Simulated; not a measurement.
# YbB2Fe2, r2SCAN: a self-consistent calculation at fixed positions

Program: an electronic-structure code (development build), plane waves with its own PAW datasets. The cell is a known structure type with other elements put in, then strained and with its atoms displaced. It was generated, and needn't be a real material.

## Input

Lengths are in Å, energies in eV and positions fractional. Keys for the starting density, mixing and convergence are left out.

```yaml
crystal:
  lattice:
    - [3.036373, 0.01287, 0.010958]
    - [1.493868, -5.707253, -0.026533]
    - [-0.010778, -0.016664, -3.005996]
  atoms:
    - { symbol: Yb, position: [0.02138, 0.012166, 0.03172] }
    - { symbol: B, position: [0.21196, 0.580354, 0.980397] }
    - { symbol: B, position: [0.807189, 0.42284, 0.025425] }
    - { symbol: Fe, position: [0.356225, 0.303023, 0.507803] }
    - { symbol: Fe, position: [0.678734, 0.70866, 0.47869] }
kpoints:
  mp_grid: { grid: [6, 3, 6], shift: [0.5, 0.0, 0.5] }
magnetization:
  spin_polarized: false
scf:
  occupations: { method: fermi_dirac }
  lower_state_search: standard
hamiltonian:
  pseudopotentials: { kind: paw }
  xc: r2scan
basis:
  ecutwfc: 500
```

## Result

- Free energy: -23088.9781 eV per cell, -4617.7956 eV per atom (its zero depends on the PAW datasets)
- Energy extrapolated to zero smearing: -23088.8626 eV per cell
- Valence electrons: 62
- k-points at the start of the run: 54
- Spin: not polarised

Electrons near each atom are the smooth valence density's integral over a sphere (radii in Å: Yb 1.40, B 1.15, Fe 1.40). The spheres may overlap, only waves up to 11 Å⁻¹ are summed, and the values aren't ionic charges.

| Atom | Electrons |
|---|---|
| Yb 1 | 22.63 |
| B 2 | 3.24 |
| B 3 | 3.27 |
| Fe 4 | 16.28 |
| Fe 5 | 16.19 |

Long-wave Fourier components of the smooth valence density, as its integral over the cell times exp(-iG·r), in electrons:

| h k l | d, Å | Re | Im |
|---|---|---|---|
| 0 1 0 | 5.713 | 8.51 | -1.27 |
| 0 0 1 | 3.006 | -4.05 | -4.31 |
| 1 0 0 | 2.941 | 5.00 | -0.90 |
| 1 1 0 | 2.928 | 1.64 | -1.25 |
| 0 2 0 | 2.857 | -1.32 | -1.09 |
| 0 1 1 | 2.672 | 20.6 | -4.04 |
| 0 1 -1 | 2.648 | 17.5 | 1.49 |
| 1 -1 0 | 2.384 | 31.5 | -2.13 |
| 1 2 0 | 2.365 | 29.6 | -7.08 |
| 1 0 -1 | 2.112 | 20.6 | -0.39 |
| 1 1 -1 | 2.102 | 25.4 | -2.57 |
| 1 1 1 | 2.093 | 21.7 | -6.03 |
| 1 0 1 | 2.092 | 22.9 | -4.82 |
| 0 2 1 | 2.082 | 25.8 | -4.68 |

This state isn't known to be the ground state.
